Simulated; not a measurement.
# Ru6S6, r2SCAN: a self-consistent calculation at fixed positions

Program: an electronic-structure code (development build), plane waves with its own PAW datasets. The cell is a known structure type with other elements put in, at an estimated volume. It was generated, and needn't be a real material.

## Input

Lengths are in Å, energies in eV and positions fractional. Keys for the starting density, mixing and convergence are left out.

```yaml
crystal:
  lattice:
    - [3.865894, 0.0, 0.0]
    - [-1.932947, 3.347964, 0.0]
    - [0.0, 0.0, 16.706104]
  atoms:
    - { symbol: Ru, position: [0.3333, 0.6667, 0.75] }
    - { symbol: Ru, position: [0.6666, 0.3333, 0.25] }
    - { symbol: Ru, position: [0.3333, 0.6667, 0.093] }
    - { symbol: Ru, position: [0.6666, 0.3333, 0.593] }
    - { symbol: Ru, position: [0.3333, 0.6667, 0.407] }
    - { symbol: Ru, position: [0.6667, 0.3334, 0.907] }
    - { symbol: S, position: [0.0, 0.0, 0.126] }
    - { symbol: S, position: [0.0, 0.0, 0.626] }
    - { symbol: S, position: [0.0, 0.0, 0.374] }
    - { symbol: S, position: [0.0, 0.0, 0.874] }
    - { symbol: S, position: [0.0, 0.0, 0.0] }
    - { symbol: S, position: [0.0, 0.0, 0.5] }
kpoints:
  mp_grid: { grid: [5, 5, 1], shift: [0.0, 0.0, 0.5] }
magnetization:
  spin_polarized: false
scf:
  occupations: { method: gaussian, width: 0.1119 }
  lower_state_search: "off"
hamiltonian:
  pseudopotentials: { kind: paw }
  xc: r2scan
basis:
  ecutwfc: 500
```

## Result

- Free energy: -40765.4547 eV per cell, -3397.1212 eV per atom (its zero depends on the PAW datasets)
- Energy extrapolated to zero smearing: -40765.4141 eV per cell
- Valence electrons: 132
- k-points at the start of the run: 13
- Spin: not polarised

Electrons near each atom are the smooth valence density's integral over a sphere (radii in Å: Ru 1.40, S 1.32). The spheres may overlap, only waves up to 11 Å⁻¹ are summed, and the values aren't ionic charges.

| Atom | Electrons |
|---|---|
| Ru 1 | 14.52 |
| Ru 2 | 14.52 |
| Ru 3 | 15.27 |
| Ru 4 | 15.27 |
| Ru 5 | 15.27 |
| Ru 6 | 15.27 |
| S 7 | 5.81 |
| S 8 | 5.81 |
| S 9 | 5.81 |
| S 10 | 5.81 |
| S 11 | 5.72 |
| S 12 | 5.72 |

Long-wave Fourier components of the smooth valence density, as its integral over the cell times exp(-iG·r), in electrons:

| h k l | d, Å | Re | Im |
|---|---|---|---|
| 0 0 2 | 8.353 | 3.87 | 0.00 |
| 0 0 4 | 4.176 | -17.1 | 0.00 |
| 0 1 0 | 3.348 | -13.7 | 0.00 |
| 1 0 0 | 3.348 | -13.7 | -0.01 |
| 1 -1 0 | 3.348 | -13.7 | -0.01 |
| 0 1 1 | 3.283 | 2.02 | 0.00 |
| 0 1 -1 | 3.283 | -2.03 | 0.01 |
| 1 0 1 | 3.283 | -2.02 | 0.01 |
| 1 0 -1 | 3.283 | 2.04 | 0.00 |
| 1 -1 1 | 3.283 | 2.03 | 0.00 |
| 1 -1 -1 | 3.283 | -2.03 | 0.00 |
| 0 1 2 | 3.108 | 7.45 | 0.00 |
| 0 1 -2 | 3.108 | 7.45 | 0.01 |
| 1 0 2 | 3.108 | 7.45 | 0.01 |

This state isn't known to be the ground state.
